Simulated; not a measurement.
# B2BaCa4N6, r2SCAN: a self-consistent calculation at fixed positions

Program: an electronic-structure code (development build), plane waves with its own PAW datasets. The cell is a crystal's, with a point defect. It was generated, and needn't be a real material.

## Input

Lengths are in Å, energies in eV and positions fractional. Keys for the starting density, mixing and convergence are left out.

```yaml
crystal:
  lattice:
    - [-3.681813, 3.767459, 3.832429]
    - [3.676924, -3.688446, 3.748526]
    - [3.864664, 3.871297, -3.753415]
  atoms:
    - { symbol: B, position: [0.504772, 0.993203, 0.498947] }
    - { symbol: B, position: [0.535782, 0.52949, 0.018446] }
    - { symbol: Ba, position: [0.997025, 0.975554, 0.003151] }
    - { symbol: Ca, position: [0.497498, 0.478844, 0.495971] }
    - { symbol: Ca, position: [0.486505, 0.9925, 0.999236] }
    - { symbol: Ca, position: [0.014013, 0.020599, 0.503449] }
    - { symbol: Ca, position: [0.99232, 0.501278, 0.985823] }
    - { symbol: "N", position: [0.995853, 0.312152, 0.307716] }
    - { symbol: "N", position: [0.28901, 0.99145, 0.312094] }
    - { symbol: "N", position: [0.011149, 0.682463, 0.675706] }
    - { symbol: "N", position: [0.689907, 0.012362, 0.681989] }
    - { symbol: "N", position: [0.310911, 0.320664, 0.020403] }
    - { symbol: "N", position: [0.672937, 0.674837, 0.987741] }
kpoints:
  mp_grid: { grid: [4, 4, 4], shift: [0.0, 0.0, 0.0] }
magnetization:
  spin_polarized: false
scf:
  occupations: { method: fermi_dirac }
  lower_state_search: "off"
hamiltonian:
  pseudopotentials: { kind: paw }
  xc: r2scan
basis:
  ecutwfc: 500
```

## Result

- Free energy: -15878.8303 eV per cell, -1221.4485 eV per atom (its zero depends on the PAW datasets)
- Energy extrapolated to zero smearing: -15878.8008 eV per cell
- Valence electrons: 86
- k-points at the start of the run: 36
- Spin: not polarised

Electrons near each atom are the smooth valence density's integral over a sphere (radii in Å: B 1.15, Ba 1.40, Ca 1.40, N 1.02). The spheres may overlap, only waves up to 11 Å⁻¹ are summed, and the values aren't ionic charges.

| Atom | Electrons |
|---|---|
| B 1 | 3.80 |
| B 2 | 4.17 |
| Ba 3 | 7.87 |
| Ca 4 | 8.34 |
| Ca 5 | 8.36 |
| Ca 6 | 8.37 |
| Ca 7 | 8.39 |
| N 8 | 4.50 |
| N 9 | 4.99 |
| N 10 | 4.51 |
| N 11 | 5.08 |
| N 12 | 4.79 |
| N 13 | 5.37 |

Long-wave Fourier components of the smooth valence density, as its integral over the cell times exp(-iG·r), in electrons:

| h k l | d, Å | Re | Im |
|---|---|---|---|
| 0 0 1 | 5.496 | 8.82 | -0.23 |
| 1 0 0 | 5.434 | 5.33 | -1.09 |
| 1 0 -1 | 5.349 | 9.01 | 0.37 |
| 0 1 0 | 5.338 | 8.28 | -0.35 |
| 0 1 -1 | 5.322 | 4.38 | 3.66 |
| 1 -1 0 | 5.237 | 8.47 | -1.96 |
| 1 -1 1 | 3.815 | -7.45 | -2.31 |
| 1 1 -1 | 3.790 | -7.53 | -0.21 |
| 1 -1 -1 | 3.768 | -6.96 | 1.42 |
| 1 0 1 | 3.178 | -8.10 | 0.99 |
| 0 1 1 | 3.145 | -10.3 | 2.26 |
| 1 1 0 | 3.140 | -5.42 | -1.67 |
| 0 1 -2 | 3.135 | -5.63 | 1.51 |
| 1 0 -2 | 3.127 | -8.83 | -0.60 |

This state isn't known to be the ground state.
